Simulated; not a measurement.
# Cu4Ag4S4, revPBE: a self-consistent calculation at fixed positions

Program: an electronic-structure code (development build), plane waves with its own PAW datasets. The cell matches entry 9011275 of the Crystallography Open Database, at 0.960 times its volume per atom.

## Input

Lengths are in Å, energies in eV and positions fractional. Keys for the starting density, mixing and convergence are left out.

```yaml
crystal:
  lattice:
    - [2.00220199, 3.26399866, -7.85983901]
    - [2.00220199, -3.26399866, 0.0]
    - [2.00220199, 3.26399866, 7.85983901]
  atoms:
    - { symbol: Cu, position: [0.0921, 0.5672, 0.3407] }
    - { symbol: Cu, position: [0.5921, 0.5672, 0.8407] }
    - { symbol: Cu, position: [0.4093, 0.4328, 0.1579] }
    - { symbol: Cu, position: [0.9093, 0.4328, 0.6579] }
    - { symbol: Ag, position: [0.2475, 0.005, 0.7475] }
    - { symbol: Ag, position: [0.7475, 0.005, 0.2475] }
    - { symbol: Ag, position: [0.0025, 0.995, 0.0025] }
    - { symbol: Ag, position: [0.5025, 0.995, 0.5025] }
    - { symbol: S, position: [0.26875, 0.2141, 0.51715] }
    - { symbol: S, position: [0.76875, 0.2141, 0.01715] }
    - { symbol: S, position: [0.23285, 0.7859, 0.98125] }
    - { symbol: S, position: [0.73285, 0.7859, 0.48125] }
kpoints:
  mp_grid: { grid: [3, 5, 3], shift: [0.5, 0.5, 0.5] }
magnetization:
  spin_polarized: false
scf:
  occupations: { method: fermi_dirac }
hamiltonian:
  pseudopotentials: { kind: paw }
  xc: revpbe
basis:
  ecutwfc: 420
```

## Result

- Free energy: -60519.4674 eV per cell, -5043.2890 eV per atom (its zero depends on the PAW datasets)
- Energy extrapolated to zero smearing: -60519.4655 eV per cell
- Valence electrons: 176
- k-points at the start of the run: 16
- Spin: not polarised

Electrons near each atom are the smooth valence density's integral over a sphere (radii in Å: Cu 1.40, Ag 1.40, S 1.32). The spheres may overlap, only waves up to 11 Å⁻¹ are summed, and the values aren't ionic charges.

| Atom | Electrons |
|---|---|
| Cu 1 | 18.82 |
| Cu 2 | 18.82 |
| Cu 3 | 18.82 |
| Cu 4 | 18.82 |
| Ag 5 | 18.07 |
| Ag 6 | 18.07 |
| Ag 7 | 18.07 |
| Ag 8 | 18.07 |
| S 9 | 5.62 |
| S 10 | 5.62 |
| S 11 | 5.62 |
| S 12 | 5.62 |

Long-wave Fourier components of the smooth valence density, as the integral over the cell of the density times exp(-iG·r), in electrons:

| h k l | d, Å | Re | Im |
|---|---|---|---|
| 2 0 -2 | 3.930 | -20.1 | 1.42 |
| 1 0 1 | 3.413 | 1.73 | 0.00 |
| 0 1 0 | 3.413 | 1.73 | 0.00 |
| 1 -1 1 | 3.264 | 82.7 | 0.00 |
| 0 0 2 | 3.131 | -13.4 | -1.74 |
| 2 0 0 | 3.131 | 13.4 | -1.74 |
| 1 1 -1 | 3.131 | -13.4 | 1.74 |
| 1 -1 -1 | 3.131 | 13.4 | -1.74 |
| 0 1 -2 | 3.014 | 48.2 | 2.75 |
| 2 -1 0 | 3.014 | -48.2 | -2.75 |
| 1 0 -3 | 2.577 | 92.2 | -0.84 |
| 2 1 -2 | 2.577 | 92.2 | -0.84 |
| 2 -1 -2 | 2.577 | 92.2 | -0.84 |
| 3 0 -1 | 2.577 | 92.2 | -0.84 |

This state isn't known to be the ground state.
